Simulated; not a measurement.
# V4Co4Si4, PBE: a self-consistent calculation at fixed positions

Program: an electronic-structure code (development build), plane waves with its own PAW datasets. The cell is strained, with displaced atoms. It was generated, and needn't be a real material.

## Input

Lengths are in Å, energies in eV and positions fractional. Keys for the starting density, mixing and convergence are left out.

```yaml
crystal:
  lattice:
    - [5.895281, -0.000196, 0.000515]
    - [-0.000118, 3.560185, -0.001274]
    - [0.000593, -0.002428, 6.784926]
  atoms:
    - { symbol: V, position: [0.014078, 0.261862, 0.813017] }
    - { symbol: V, position: [0.47833, 0.739318, 0.314795] }
    - { symbol: V, position: [0.506937, 0.25472, 0.685023] }
    - { symbol: V, position: [0.979206, 0.740555, 0.168452] }
    - { symbol: Co, position: [0.144073, 0.238041, 0.443302] }
    - { symbol: Co, position: [0.361926, 0.741975, 0.941943] }
    - { symbol: Co, position: [0.639086, 0.258538, 0.058616] }
    - { symbol: Co, position: [0.84474, 0.781424, 0.55864] }
    - { symbol: Si, position: [0.282978, 0.220554, 0.12574] }
    - { symbol: Si, position: [0.239052, 0.735974, 0.629607] }
    - { symbol: Si, position: [0.743605, 0.269303, 0.373098] }
    - { symbol: Si, position: [0.748108, 0.757141, 0.862112] }
kpoints:
  mp_grid: { grid: [3, 5, 3], shift: [0.5, 0.5, 0.5] }
magnetization:
  spin_polarized: false
scf:
  occupations: { method: fermi_dirac }
  lower_state_search: "off"
hamiltonian:
  pseudopotentials: { kind: paw }
  xc: pbe
basis:
  ecutwfc: 420
```

## Result

- Free energy: -34703.9397 eV per cell, -2891.9950 eV per atom (its zero depends on the PAW datasets)
- Energy extrapolated to zero smearing: -34703.8030 eV per cell
- Valence electrons: 136
- k-points at the start of the run: 23
- Spin: not polarised

Electrons near each atom are the smooth valence density's integral over a sphere (radii in Å: V 1.40, Co 1.39, Si 1.40). The spheres may overlap, only waves up to 11 Å⁻¹ are summed, and the values aren't ionic charges.

| Atom | Electrons |
|---|---|
| V 1 | 12.45 |
| V 2 | 12.54 |
| V 3 | 12.48 |
| V 4 | 12.25 |
| Co 5 | 17.29 |
| Co 6 | 17.48 |
| Co 7 | 17.49 |
| Co 8 | 17.41 |
| Si 9 | 4.38 |
| Si 10 | 4.25 |
| Si 11 | 4.20 |
| Si 12 | 4.30 |

Long-wave Fourier components of the smooth valence density, as the integral over the cell of the density times exp(-iG·r), in electrons:

| h k l | d, Å | Re | Im |
|---|---|---|---|
| 0 0 1 | 6.785 | 0.82 | 0.93 |
| 1 0 0 | 5.895 | -2.32 | 0.21 |
| 1 0 1 | 4.450 | -17.1 | 0.92 |
| 1 0 -1 | 4.450 | -16.9 | -0.74 |
| 0 1 0 | 3.560 | 0.15 | -0.20 |
| 0 0 2 | 3.393 | 16.1 | -1.67 |
| 0 1 -1 | 3.154 | -13.6 | 0.50 |
| 0 1 1 | 3.152 | 4.93 | 1.80 |
| 1 -1 0 | 3.048 | 3.69 | 1.64 |
| 1 1 0 | 3.047 | 1.32 | 0.63 |
| 2 0 0 | 2.948 | 16.1 | 1.88 |
| 1 0 2 | 2.941 | 24.8 | -0.07 |
| 1 0 -2 | 2.940 | -24.2 | 1.18 |
| 1 -1 1 | 2.781 | -35.5 | -2.20 |

This state isn't known to be the ground state. Spin polarisation was switched off, and a magnetic state may lie much lower.
